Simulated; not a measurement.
# Tb4In2Bi4, r2SCAN: a self-consistent calculation at fixed positions

Program: an electronic-structure code (development build), plane waves with its own PAW datasets. The cell is a known structure type with other elements put in, at an estimated volume. It was generated, and needn't be a real material.

## Input

Lengths are in Å, energies in eV and positions fractional. Keys for the starting density, mixing and convergence are left out.

```yaml
crystal:
  lattice:
    - [7.945772, 0.0, 0.0]
    - [0.0, 7.945772, 0.0]
    - [0.0, 0.0, 4.558941]
  atoms:
    - { symbol: Tb, position: [0.17836, 0.67836, 0.5] }
    - { symbol: Tb, position: [0.32164, 0.17836, 0.5] }
    - { symbol: Tb, position: [0.82164, 0.32164, 0.5] }
    - { symbol: Tb, position: [0.67836, 0.82164, 0.5] }
    - { symbol: In, position: [0.0, 0.0, 0.0] }
    - { symbol: In, position: [0.5, 0.5, 0.0] }
    - { symbol: Bi, position: [0.37868, 0.87868, 0.0] }
    - { symbol: Bi, position: [0.12132, 0.37868, 0.0] }
    - { symbol: Bi, position: [0.62132, 0.12132, 0.0] }
    - { symbol: Bi, position: [0.87868, 0.62132, 0.0] }
kpoints:
  mp_grid: { grid: [3, 3, 4], shift: [0.5, 0.5, 0.0] }
magnetization:
  spin_polarized: false
scf:
  occupations: { method: fermi_dirac }
  lower_state_search: standard
hamiltonian:
  pseudopotentials: { kind: paw }
  xc: r2scan
basis:
  ecutwfc: 500
```

## Result

- Free energy: -100678.6147 eV per cell, -10067.8615 eV per atom (its zero depends on the PAW datasets)
- Energy extrapolated to zero smearing: -100678.2362 eV per cell
- Valence electrons: 162
- k-points at the start of the run: 19 (the crystal's symmetry wasn't imposed)
- Spin: not polarised

Electrons near each atom are the smooth valence density's integral over a sphere (radii in Å: Tb 1.40, In 1.40, Bi 1.40). The spheres may overlap, only waves up to 11 Å⁻¹ are summed, and the values aren't ionic charges.

| Atom | Electrons |
|---|---|
| Tb 1 | 16.79 |
| Tb 2 | 16.79 |
| Tb 3 | 16.79 |
| Tb 4 | 16.79 |
| In 5 | 11.44 |
| In 6 | 11.44 |
| Bi 7 | 13.11 |
| Bi 8 | 13.11 |
| Bi 9 | 13.11 |
| Bi 10 | 13.11 |

Long-wave Fourier components of the smooth valence density, as its integral over the cell times exp(-iG·r), in electrons:

| h k l | d, Å | Re | Im |
|---|---|---|---|
| 1 1 0 | 5.619 | -15.8 | 0.00 |
| 1 -1 0 | 5.619 | -15.8 | 0.00 |
| 0 0 1 | 4.559 | 5.11 | 0.00 |
| 0 2 0 | 3.973 | -13.9 | 0.00 |
| 2 0 0 | 3.973 | -13.9 | 0.00 |
| 1 2 0 | 3.554 | -10.9 | 0.00 |
| 1 -2 0 | 3.554 | 10.9 | 0.00 |
| 2 1 0 | 3.554 | 10.9 | 0.00 |
| 2 -1 0 | 3.554 | -10.9 | 0.00 |
| 1 1 1 | 3.540 | 7.57 | 0.00 |
| 1 1 -1 | 3.540 | 7.58 | 0.00 |
| 1 -1 1 | 3.540 | 7.57 | 0.00 |
| 1 -1 -1 | 3.540 | 7.58 | 0.00 |
| 0 2 1 | 2.995 | 45.2 | 0.00 |

This state isn't known to be the ground state.
